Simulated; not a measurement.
# Si3Co3La3, PBE: a self-consistent calculation at fixed positions

Program: an electronic-structure code (development build), plane waves with its own PAW datasets. The cell is a known structure type with other elements put in, then strained and with its atoms displaced. It was generated, and needn't be a real material.

## Input

Lengths are in Å, energies in eV and positions fractional. Keys for the starting density, mixing and convergence are left out.

```yaml
crystal:
  lattice:
    - [7.406654, -0.103048, 0.126172]
    - [-3.792569, 6.3564, -0.002153]
    - [0.076281, 0.042537, 4.561912]
  atoms:
    - { symbol: Si, position: [0.333754, 0.649546, 0.44475] }
    - { symbol: Si, position: [0.719759, 0.374328, 0.481187] }
    - { symbol: Si, position: [0.000497, 0.999451, 0.963098] }
    - { symbol: Co, position: [0.193216, 0.933757, 0.48232] }
    - { symbol: Co, position: [0.747305, 0.742751, 0.45522] }
    - { symbol: Co, position: [0.030565, 0.282363, 0.515354] }
    - { symbol: La, position: [0.565541, 0.970072, 0.05025] }
    - { symbol: La, position: [0.457282, 0.423798, 0.098038] }
    - { symbol: La, position: [0.028696, 0.579796, 0.029862] }
kpoints:
  mp_grid: { grid: [3, 3, 4], shift: [0.0, 0.0, 0.5] }
magnetization:
  spin_polarized: false
scf:
  occupations: { method: fermi_dirac }
  lower_state_search: "off"
hamiltonian:
  pseudopotentials: { kind: paw }
  xc: pbe
basis:
  ecutwfc: 420
```

## Result

- Free energy: -36035.5119 eV per cell, -4003.9458 eV per atom (its zero depends on the PAW datasets)
- Energy extrapolated to zero smearing: -36035.3068 eV per cell
- Valence electrons: 96
- k-points at the start of the run: 18
- Spin: not polarised

Electrons near each atom are the smooth valence density's integral over a sphere (radii in Å: Si 1.40, Co 1.39, La 1.40). The spheres may overlap, only waves up to 11 Å⁻¹ are summed, and the values aren't ionic charges.

| Atom | Electrons |
|---|---|
| Si 1 | 3.43 |
| Si 2 | 3.24 |
| Si 3 | 2.93 |
| Co 4 | 16.13 |
| Co 5 | 16.26 |
| Co 6 | 16.23 |
| La 7 | 8.25 |
| La 8 | 8.29 |
| La 9 | 8.32 |

Long-wave Fourier components of the smooth valence density, as its integral over the cell times exp(-iG·r), in electrons:

| h k l | d, Å | Re | Im |
|---|---|---|---|
| 1 -1 0 | 6.463 | 7.95 | 0.18 |
| 1 0 0 | 6.304 | 14.1 | -2.06 |
| 0 1 0 | 6.302 | 2.89 | 8.78 |
| 0 0 1 | 4.559 | -27.3 | -12.4 |
| 1 0 1 | 3.765 | -17.0 | 7.24 |
| 1 -1 1 | 3.761 | -16.6 | -3.14 |
| 0 1 1 | 3.729 | -3.23 | -2.41 |
| 2 -1 0 | 3.701 | -13.5 | 16.8 |
| 1 -2 0 | 3.699 | -20.0 | -17.9 |
| 1 -1 -1 | 3.692 | -11.3 | 4.26 |
| 0 1 -1 | 3.660 | -14.3 | -5.43 |
| 1 0 -1 | 3.628 | -20.8 | -3.24 |
| 1 1 0 | 3.610 | -10.0 | -16.1 |
| 2 -2 0 | 3.232 | -3.82 | -2.56 |

This state isn't known to be the ground state.
